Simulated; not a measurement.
# O10La3Re2, RPBE: a self-consistent calculation at fixed positions

Program: an electronic-structure code (development build), plane waves with its own PAW datasets. The cell is a slab in vacuum. It was generated, and needn't be a real material.

## Input

Lengths are in Å, energies in eV and positions fractional. Keys for the starting density, mixing and convergence are left out.

```yaml
crystal:
  lattice:
    - [5.730988, 0.0, 0.0]
    - [-2.624723, -6.801318, 0.0]
    - [0.0, 0.0, 21.55184403]
  atoms:
    - { symbol: O, position: [0.526938, 0.234494, 0.58308437], spin: 0.0 }
    - { symbol: O, position: [0.24599, 0.401985, 0.5012738], spin: 0.0 }
    - { symbol: O, position: [0.895535, 0.261576, 0.40809859], spin: 0.0 }
    - { symbol: O, position: [0.036606, 0.642694, 0.44664241], spin: 0.0 }
    - { symbol: La, position: [0.673238, 0.390705, 0.48014508], spin: 0.0 }
    - { symbol: La, position: [0.088046, 0.23633, 0.60560219], spin: 0.0 }
    - { symbol: O, position: [0.741674, 0.042978, 0.52437326], spin: 0.0 }
    - { symbol: O, position: [0.538176, 0.695794, 0.45442412], spin: 0.0 }
    - { symbol: O, position: [0.978808, 0.574106, 0.58145577], spin: 0.0 }
    - { symbol: O, position: [0.378586, 0.184944, 0.39439781], spin: 0.0 }
    - { symbol: La, position: [0.934575, 0.938504, 0.42365038], spin: 0.0 }
    - { symbol: Re, position: [0.464923, 0.948084, 0.57647143], spin: 2.0 }
    - { symbol: Re, position: [0.235336, 0.677865, 0.51277255], spin: -2.0 }
    - { symbol: O, position: [0.468805, 0.687179, 0.5862971], spin: 0.0 }
    - { symbol: O, position: [0.2659, 0.947217, 0.51042887], spin: 0.0 }
kpoints:
  mp_grid: { grid: [4, 3, 1], shift: [0.0, 0.0, 0.0] }
magnetization:
  spin_polarized: true
scf:
  occupations: { method: fermi_dirac }
hamiltonian:
  pseudopotentials: { kind: paw }
  xc: rpbe
efield:
  axis: 3
  dipole_correction: true
  amplitude: 0.114
basis:
  ecutwfc: 420
```

## Result

- Free energy: -46233.8816 eV per cell, -3082.2588 eV per atom (its zero depends on the PAW datasets)
- Energy extrapolated to zero smearing: -46233.7816 eV per cell
- Valence electrons: 123
- k-points at the start of the run: 7
- Spin: collinear
- Total spin moment of the cell: about -1.1 μB

Electrons near each atom are the smooth valence density's integral over a sphere (radii in Å: O 0.95, La 1.40, Re 1.40). The spheres may overlap, only waves up to 11 Å⁻¹ are summed, and the values aren't ionic charges. The spin moments are the program's own, from other spheres that don't overlap.

| Atom | Electrons | Spin moment, μB |
|---|---|---|
| O 1 | 5.65 | 0.01 |
| O 2 | 5.61 | -0.07 |
| O 3 | 5.43 | -0.63 |
| O 4 | 5.83 | -0.01 |
| La 5 | 8.20 | 0.01 |
| La 6 | 8.08 | 0.03 |
| O 7 | 5.69 | 0.01 |
| O 8 | 5.59 | 0.00 |
| O 9 | 5.53 | 0.00 |
| O 10 | 5.36 | -0.82 |
| La 11 | 8.13 | 0.01 |
| Re 12 | 14.67 | 0.12 |
| Re 13 | 14.64 | 0.01 |
| O 14 | 5.68 | -0.01 |
| O 15 | 5.87 | -0.01 |

Long-wave Fourier components of the smooth valence density, as the integral over the cell of the density times exp(-iG·r), in electrons:

| h k l | d, Å | Re | Im |
|---|---|---|---|
| 0 0 1 | 21.552 | -111 | 7.91 |
| 0 0 2 | 10.776 | 79.5 | -12.8 |
| 0 0 3 | 7.184 | -40.4 | 13.2 |
| 0 1 0 | 6.801 | 4.10 | 2.90 |
| 0 1 1 | 6.486 | -4.14 | -3.98 |
| 0 1 -1 | 6.486 | -0.74 | -6.33 |
| 0 1 2 | 5.752 | 1.09 | 7.66 |
| 0 1 -2 | 5.752 | -4.52 | 13.2 |
| 0 0 4 | 5.388 | 6.40 | -9.92 |
| 1 0 0 | 5.347 | -6.95 | -14.1 |
| 1 -1 0 | 5.213 | -21.7 | 6.03 |
| 1 0 1 | 5.189 | 11.9 | 5.71 |
| 1 0 -1 | 5.189 | 1.47 | 20.3 |
| 1 -1 1 | 5.067 | 16.0 | -13.6 |

This state isn't known to be the ground state.
